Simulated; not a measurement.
# Zn2C2O6, r2SCAN: a self-consistent calculation at fixed positions

Program: an electronic-structure code (development build), plane waves with its own PAW datasets. The cell is a known structure type with other elements put in, at an estimated volume. It was generated, and needn't be a real material.

## Input

Lengths are in Å, energies in eV and positions fractional. Keys for the starting density, mixing and convergence are left out.

```yaml
crystal:
  lattice:
    - [2.300258, 3.984163, 0.0]
    - [-2.300258, 3.984163, 0.0]
    - [0.0, -2.656105, 5.078483]
  atoms:
    - { symbol: Zn, position: [0.0, 0.0, 0.0] }
    - { symbol: Zn, position: [0.5, 0.5, 0.5] }
    - { symbol: C, position: [0.25, 0.25, 0.75] }
    - { symbol: C, position: [0.75, 0.75, 0.25] }
    - { symbol: O, position: [0.51, 0.99, 0.75] }
    - { symbol: O, position: [0.25, 0.51, 0.75] }
    - { symbol: O, position: [0.99, 0.25, 0.75] }
    - { symbol: O, position: [0.49, 0.01, 0.25] }
    - { symbol: O, position: [0.75, 0.49, 0.25] }
    - { symbol: O, position: [0.01, 0.75, 0.25] }
kpoints:
  mp_grid: { grid: [5, 5, 4], shift: [0.5, 0.5, 0.5] }
magnetization:
  spin_polarized: false
scf:
  occupations: { method: fermi_dirac, width: 0.0421 }
  lower_state_search: "off"
hamiltonian:
  pseudopotentials: { kind: paw }
  xc: r2scan
basis:
  ecutwfc: 500
```

## Result

- Free energy: -10564.3021 eV per cell, -1056.4302 eV per atom (its zero depends on the PAW datasets)
- Energy extrapolated to zero smearing: -10564.3021 eV per cell
- Valence electrons: 68
- k-points at the start of the run: 30
- Spin: not polarised

Electrons near each atom are the smooth valence density's integral over a sphere (radii in Å: Zn 1.40, C 1.06, O 0.95). The spheres may overlap, only waves up to 11 Å⁻¹ are summed, and the values aren't ionic charges.

| Atom | Electrons |
|---|---|
| Zn 1 | 11.22 |
| Zn 2 | 11.22 |
| C 3 | 7.16 |
| C 4 | 7.16 |
| O 5 | 6.18 |
| O 6 | 6.18 |
| O 7 | 6.18 |
| O 8 | 6.18 |
| O 9 | 6.18 |
| O 10 | 6.18 |

Long-wave Fourier components of the smooth valence density, as its integral over the cell times exp(-iG·r), in electrons:

| h k l | d, Å | Re | Im |
|---|---|---|---|
| 1 0 -1 | 3.530 | 4.87 | 0.00 |
| 0 1 -1 | 3.530 | 4.87 | 0.00 |
| 1 1 0 | 3.530 | 4.87 | 0.00 |
| 0 1 1 | 2.753 | 27.0 | 0.00 |
| 1 0 1 | 2.753 | 27.0 | 0.00 |
| 1 1 -2 | 2.753 | 27.0 | 0.00 |
| 0 0 2 | 2.539 | -12.1 | 0.00 |
| 2 1 -1 | 2.300 | 9.02 | 0.00 |
| 1 -1 0 | 2.300 | 9.02 | 0.00 |
| 1 2 -1 | 2.300 | 9.02 | 0.00 |
| 1 -1 1 | 2.095 | -13.9 | 0.00 |
| 1 -1 -1 | 2.095 | 13.9 | 0.00 |
| 2 1 0 | 2.095 | 13.9 | 0.00 |
| 2 1 -2 | 2.095 | -13.9 | 0.00 |

This state isn't known to be the ground state.
